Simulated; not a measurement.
# Eu2Cr2O8As, r2SCAN: a self-consistent calculation at fixed positions

Program: an electronic-structure code (development build), plane waves with its own PAW datasets. The cell is a crystal's, with a point defect. It was generated, and needn't be a real material.

## Input

Lengths are in Å, energies in eV and positions fractional. Keys for the starting density, mixing and convergence are left out.

```yaml
crystal:
  lattice:
    - [-3.75539, 3.813931, 3.207208]
    - [3.852366, -3.927377, 3.447253]
    - [3.677011, 3.848998, -3.336625]
  atoms:
    - { symbol: Eu, position: [0.995997, 0.010484, 0.029048] }
    - { symbol: Eu, position: [0.772066, 0.246663, 0.521777] }
    - { symbol: Cr, position: [0.499509, 0.504084, 0.991966] }
    - { symbol: Cr, position: [0.231403, 0.751437, 0.517128] }
    - { symbol: O, position: [0.467937, 0.32484, 0.150977] }
    - { symbol: O, position: [0.094481, 0.410584, 0.327118] }
    - { symbol: O, position: [0.127767, 0.290788, 0.799643] }
    - { symbol: O, position: [0.051224, 0.758582, 0.691894] }
    - { symbol: O, position: [0.210781, 0.881719, 0.308005] }
    - { symbol: O, position: [0.667268, 0.483715, 0.808836] }
    - { symbol: O, position: [0.64384, 0.941186, 0.697952] }
    - { symbol: O, position: [0.663242, 0.865314, 0.190621] }
    - { symbol: As, position: [0.042854, 0.989902, 0.532016] }
kpoints:
  mp_grid: { grid: [4, 4, 4], shift: [0.0, 0.5, 0.0] }
magnetization:
  spin_polarized: false
scf:
  occupations: { method: gaussian, width: 0.0167 }
  lower_state_search: standard
hamiltonian:
  pseudopotentials: { kind: paw }
  xc: r2scan
basis:
  ecutwfc: 500
```

## Result

- Free energy: -33727.8840 eV per cell, -2594.4526 eV per atom (its zero depends on the PAW datasets)
- Energy extrapolated to zero smearing: -33727.8815 eV per cell
- Valence electrons: 125
- k-points at the start of the run: 32
- Spin: not polarised

Electrons near each atom are the smooth valence density's integral over a sphere (radii in Å: Eu 1.40, Cr 1.40, O 0.95, As 1.40). The spheres may overlap, only waves up to 11 Å⁻¹ are summed, and the values aren't ionic charges.

| Atom | Electrons |
|---|---|
| Eu 1 | 14.64 |
| Eu 2 | 14.64 |
| Cr 3 | 14.94 |
| Cr 4 | 14.86 |
| O 5 | 5.66 |
| O 6 | 5.65 |
| O 7 | 5.79 |
| O 8 | 5.74 |
| O 9 | 5.70 |
| O 10 | 5.66 |
| O 11 | 5.58 |
| O 12 | 5.66 |
| As 13 | 14.44 |

Long-wave Fourier components of the smooth valence density, as its integral over the cell times exp(-iG·r), in electrons:

| h k l | d, Å | Re | Im |
|---|---|---|---|
| 1 -1 0 | 5.422 | 14.5 | -1.06 |
| 0 0 1 | 5.315 | -11.9 | 4.89 |
| 0 1 -1 | 5.106 | -14.4 | -2.92 |
| 0 1 0 | 5.056 | 13.6 | 0.29 |
| 1 0 0 | 4.940 | 17.2 | -2.83 |
| 1 0 -1 | 4.913 | -13.6 | 2.09 |
| 1 -1 1 | 3.829 | 41.7 | 2.84 |
| 1 -1 -1 | 3.763 | 36.8 | 3.27 |
| 1 1 -1 | 3.325 | -11.8 | -2.23 |
| 1 -2 1 | 3.111 | -11.1 | 0.15 |
| 1 -2 0 | 3.082 | -2.30 | 7.95 |
| 0 1 -2 | 3.038 | 3.45 | 13.0 |
| 0 1 1 | 3.006 | -13.2 | -7.54 |
| 2 -1 0 | 3.003 | -6.15 | -0.53 |

This state isn't known to be the ground state.
